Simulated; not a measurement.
# IrK3Ag2Hg2, a composed functional: a self-consistent calculation at fixed positions

Program: an electronic-structure code (development build), plane waves with its own PAW datasets. The cell is a crystal's, with a point defect. It was generated, and needn't be a real material.

## Input

Lengths are in Å, energies in eV and positions fractional. Keys for the starting density, mixing and convergence are left out.

```yaml
crystal:
  lattice:
    - [4.872645, 3.980333, -0.008925]
    - [4.987106, -4.124479, -0.049208]
    - [0.034969, -0.030516, -6.117207]
  atoms:
    - { symbol: Ir, position: [0.655986, 0.965207, 0.772021] }
    - { symbol: K, position: [0.31884, 0.999753, 0.250076] }
    - { symbol: K, position: [0.963433, 0.676316, 0.233503] }
    - { symbol: K, position: [0.031836, 0.287018, 0.696512] }
    - { symbol: Ag, position: [0.49225, 0.452383, 0.011277] }
    - { symbol: Ag, position: [0.474645, 0.501084, 0.45907] }
    - { symbol: Hg, position: [0.192754, 0.822601, 0.747975] }
    - { symbol: Hg, position: [0.730094, 0.229671, 0.281279] }
kpoints:
  mp_grid: { grid: [3, 3, 3], shift: [0.0, 0.0, 0.0] }
magnetization:
  spin_polarized: false
scf:
  occupations: { method: methfessel_paxton, width: 0.0493 }
  lower_state_search: "off"
hamiltonian:
  pseudopotentials: { kind: paw }
  xc: { exchange: { slater: 0.79, rpbe: 0.21 }, correlation: lda }
basis:
  ecutwfc: 420
```

## Result

- Free energy: -58478.8454 eV per cell, -7309.8557 eV per atom (its zero depends on the PAW datasets)
- Energy extrapolated to zero smearing: -58478.8447 eV per cell
- Valence electrons: 122
- k-points at the start of the run: 14
- Spin: not polarised

Electrons near each atom are the smooth valence density's integral over a sphere (radii in Å: Ir 1.40, K 1.40, Ag 1.40, Hg 1.40). The spheres may overlap, only waves up to 11 Å⁻¹ are summed, and the values aren't ionic charges.

| Atom | Electrons |
|---|---|
| Ir 1 | 15.48 |
| K 2 | 7.85 |
| K 3 | 7.83 |
| K 4 | 7.86 |
| Ag 5 | 18.04 |
| Ag 6 | 18.12 |
| Hg 7 | 18.54 |
| Hg 8 | 18.77 |

Long-wave Fourier components of the smooth valence density, as its integral over the cell times exp(-iG·r), in electrons:

| h k l | d, Å | Re | Im |
|---|---|---|---|
| 0 1 0 | 6.349 | -6.25 | -3.92 |
| 1 0 0 | 6.173 | -26.9 | 3.36 |
| 0 0 1 | 6.117 | -2.78 | 1.81 |
| 1 1 0 | 4.928 | 43.6 | 13.0 |
| 0 1 1 | 4.438 | -19.3 | 19.2 |
| 0 1 -1 | 4.372 | 22.6 | -16.4 |
| 1 0 -1 | 4.345 | -18.2 | -6.85 |
| 1 0 1 | 4.344 | 12.6 | 8.54 |
| 1 -1 0 | 4.051 | -5.14 | -5.98 |
| 1 1 1 | 3.859 | -2.10 | -3.23 |
| 1 1 -1 | 3.816 | -5.99 | 14.3 |
| 1 -1 -1 | 3.393 | 17.8 | -5.53 |
| 1 -1 1 | 3.362 | -13.0 | -7.30 |
| 0 2 0 | 3.174 | 10.2 | 16.8 |

This state isn't known to be the ground state.
